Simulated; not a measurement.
# Ag2Dy2, PBE: a self-consistent calculation at fixed positions

Program: an electronic-structure code (development build), plane waves with its own PAW datasets. The cell matches entry 1509295 of the Crystallography Open Database, at 1.025 times its volume per atom.

## Input

Lengths are in Å, energies in eV and positions fractional. Keys for the starting density, mixing and convergence are left out.

```yaml
crystal:
  lattice:
    - [3.6531024, 3.6531024, 0.0]
    - [0.0, 3.6531024, 3.6531024]
    - [3.6531024, 0.0, 3.6531024]
  atoms:
    - { symbol: Ag, position: [0.0, 0.0, 0.0], spin: 0.0 }
    - { symbol: Ag, position: [0.5, 0.5, 0.5], spin: 0.0 }
    - { symbol: Dy, position: [0.25, 0.25, 0.25], spin: 5.0 }
    - { symbol: Dy, position: [0.75, 0.75, 0.75], spin: 5.0 }
kpoints:
  mp_grid: { grid: [4, 4, 4], shift: [0.0, 0.0, 0.0] }
magnetization:
  spin_polarized: true
scf:
  occupations: { method: fermi_dirac, width: 0.0603 }
hamiltonian:
  pseudopotentials: { kind: paw }
  xc: pbe
basis:
  ecutwfc: 420
```

## Result

- Free energy: -36393.2878 eV per cell, -9098.3220 eV per atom (its zero depends on the PAW datasets)
- Energy extrapolated to zero smearing: -36393.2183 eV per cell
- Valence electrons: 78
- k-points at the start of the run: 36 (the crystal's symmetry wasn't imposed)
- Spin: collinear
- Total spin moment of the cell: about 9.3 μB

Electrons near each atom are the smooth valence density's integral over a sphere (radii in Å: Ag 1.40, Dy 1.40). The spheres may overlap, only waves up to 11 Å⁻¹ are summed, and the values aren't ionic charges. The spin moments are the program's own, from other spheres that don't overlap.

| Atom | Electrons | Spin moment, μB |
|---|---|---|
| Ag 1 | 18.14 | 0.00 |
| Ag 2 | 18.14 | 0.00 |
| Dy 3 | 17.76 | 4.58 |
| Dy 4 | 17.76 | 4.59 |

Long-wave Fourier components of the smooth valence density, as its integral over the cell times exp(-iG·r), in electrons:

| h k l | d, Å | Re | Im |
|---|---|---|---|
| 0 1 1 | 3.653 | 0.17 | 0.00 |
| 1 0 1 | 3.653 | 0.17 | 0.00 |
| 1 1 0 | 3.653 | 0.17 | 0.00 |
| 0 1 -1 | 2.583 | 44.7 | 0.00 |
| 1 0 -1 | 2.583 | 44.7 | 0.00 |
| 1 1 2 | 2.583 | 44.7 | 0.00 |
| 1 2 1 | 2.583 | 44.7 | 0.00 |
| 1 -1 0 | 2.583 | 44.7 | 0.00 |
| 2 1 1 | 2.583 | 44.7 | 0.00 |
| 0 0 2 | 2.109 | -0.85 | 0.00 |
| 0 2 0 | 2.109 | -0.85 | 0.00 |
| 2 0 0 | 2.109 | -0.86 | 0.00 |
| 2 2 2 | 2.109 | -0.85 | 0.00 |
| 0 2 2 | 1.827 | 29.8 | 0.00 |

This state isn't known to be the ground state. An open f shell has many self-consistent states, and a run often ends in a higher one.
